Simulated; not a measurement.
# MnPtSb, a composed functional: a self-consistent calculation at fixed positions

Program: an electronic-structure code (development build), plane waves with its own PAW datasets. The cell is strained, with displaced atoms. It was generated, and needn't be a real material.

## Input

Lengths are in Å, energies in eV and positions fractional. Keys for the starting density, mixing and convergence are left out.

```yaml
crystal:
  lattice:
    - [0.009194, 3.113232, 3.129425]
    - [3.140411, -0.005629, 3.144249]
    - [3.131056, 3.1187, 0.003726]
  atoms:
    - { symbol: Mn, position: [0.2325, 0.257417, 0.249377], spin: 4.5 }
    - { symbol: Pt, position: [0.569479, 0.499946, 0.490268] }
    - { symbol: Sb, position: [0.016158, 0.968058, 0.009095] }
kpoints:
  mp_grid: { grid: [3, 3, 3], shift: [0, 0, 0] }
magnetization:
  spin_polarized: true
scf:
  occupations: { method: fermi_dirac, width: 0.1022 }
hamiltonian:
  pseudopotentials: { kind: paw }
  xc:
    exchange: pbe
    correlation: pbe
    exx: [{ coeff: 0.191, omega: 1.088 }, { coeff: 0.125 }]
basis:
  ecutwfc: 420
```

## Result

The hybrid ran on the mesh above. Its free energy and density were then corrected to a 5×5×5 mesh, by adding the change that a PBE run showed between the two meshes.

- Free energy: -22908.7598 eV per cell, -7636.2533 eV per atom (its zero depends on the PAW datasets)
- Valence electrons: 48
- k-points at the start of the run: 14
- Spin: collinear
- Total spin moment of the cell: about 4.1 μB

Electrons near each atom are the smooth valence density's integral over a sphere (radii in Å: Mn 1.40, Pt 1.40, Sb 1.40). The spheres may overlap, only waves up to 11 Å⁻¹ are summed, and the values aren't ionic charges. The spin moments are the program's own, from other spheres that don't overlap.

| Atom | Electrons | Spin moment, μB |
|---|---|---|
| Mn 1 | 14.46 | 3.70 |
| Pt 2 | 16.98 | 0.12 |
| Sb 3 | 13.14 | -0.14 |

Long-wave Fourier components of the smooth valence density, as its integral over the cell times exp(-iG·r), in electrons:

| h k l | d, Å | Re | Im |
|---|---|---|---|
| 0 1 0 | 3.624 | -3.24 | -9.38 |
| 1 1 1 | 3.615 | -2.38 | 16.4 |
| 0 0 1 | 3.609 | -2.41 | -12.8 |
| 1 0 0 | 3.601 | -0.08 | -6.98 |
| 1 1 0 | 3.135 | 8.75 | -4.61 |
| 0 1 1 | 3.131 | 9.72 | 2.47 |
| 1 0 1 | 3.119 | 8.94 | -6.83 |
| 1 2 1 | 2.222 | 21.8 | -1.03 |
| 0 1 -1 | 2.215 | 22.2 | 0.79 |
| 1 -1 0 | 2.210 | 21.2 | -3.84 |
| 1 1 2 | 2.210 | 22.0 | -1.83 |
| 1 0 -1 | 2.209 | 21.3 | -3.01 |
| 2 1 1 | 2.207 | 19.8 | -4.38 |
| 1 2 0 | 1.894 | -0.16 | 11.1 |

This state isn't known to be the ground state.
